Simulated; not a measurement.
# YCo5, LDA: a self-consistent calculation at fixed positions

Program: an electronic-structure code (development build), plane waves with its own PAW datasets. The cell matches entry 1528221 of the Crystallography Open Database, at 1.020 times its volume per atom.

## Input

Lengths are in Å, energies in eV and positions fractional. Keys for the starting density, mixing and convergence are left out.

```yaml
crystal:
  lattice:
    - [4.98365609, 0.0, 0.0]
    - [-2.49182805, 4.31597099, 0.0]
    - [0.0, 0.0, 4.00121853]
  atoms:
    - { symbol: "Y", position: [0.0, 0.0, 0.0] }
    - { symbol: Co, position: [0.5, 0.0, 0.5] }
    - { symbol: Co, position: [0.5, 0.5, 0.5] }
    - { symbol: Co, position: [0.0, 0.5, 0.5] }
    - { symbol: Co, position: [0.3333, 0.6667, 0.0] }
    - { symbol: Co, position: [0.6666, 0.3333, 0.0] }
kpoints:
  mp_grid: { grid: [4, 4, 5], shift: [0.0, 0.0, 0.0] }
magnetization:
  spin_polarized: false
scf:
  occupations: { method: fermi_dirac }
  lower_state_search: "off"
hamiltonian:
  pseudopotentials: { kind: paw }
  xc: lda
basis:
  ecutwfc: 420
```

## Result

- Free energy: -29058.9373 eV per cell, -4843.1562 eV per atom (its zero depends on the PAW datasets)
- Energy extrapolated to zero smearing: -29058.6800 eV per cell
- Valence electrons: 96
- k-points at the start of the run: 21
- Spin: not polarised

Electrons near each atom are the smooth valence density's integral over a sphere (radii in Å: Y 1.40, Co 1.39). The spheres may overlap, only waves up to 11 Å⁻¹ are summed, and the values aren't ionic charges.

| Atom | Electrons |
|---|---|
| Y 1 | 8.88 |
| Co 2 | 16.91 |
| Co 3 | 16.91 |
| Co 4 | 16.91 |
| Co 5 | 16.85 |
| Co 6 | 16.85 |

Long-wave Fourier components of the smooth valence density, as its integral over the cell times exp(-iG·r), in electrons:

| h k l | d, Å | Re | Im |
|---|---|---|---|
| 1 0 0 | 4.316 | -21.8 | 0.00 |
| 1 -1 0 | 4.316 | -21.8 | 0.00 |
| 0 1 0 | 4.316 | -21.7 | 0.00 |
| 0 0 1 | 4.001 | -7.21 | 0.00 |
| 1 0 1 | 2.934 | 5.09 | 0.00 |
| 1 0 -1 | 2.934 | 5.09 | 0.00 |
| 1 -1 1 | 2.934 | 5.09 | 0.00 |
| 1 -1 -1 | 2.934 | 5.09 | 0.00 |
| 0 1 1 | 2.934 | 5.10 | 0.00 |
| 0 1 -1 | 2.934 | 5.10 | 0.00 |
| 2 -1 0 | 2.492 | 15.3 | 0.01 |
| 1 1 0 | 2.492 | 15.3 | 0.01 |
| 1 -2 0 | 2.492 | 15.3 | 0.01 |
| 2 0 0 | 2.158 | 23.5 | -0.01 |

This state isn't known to be the ground state.
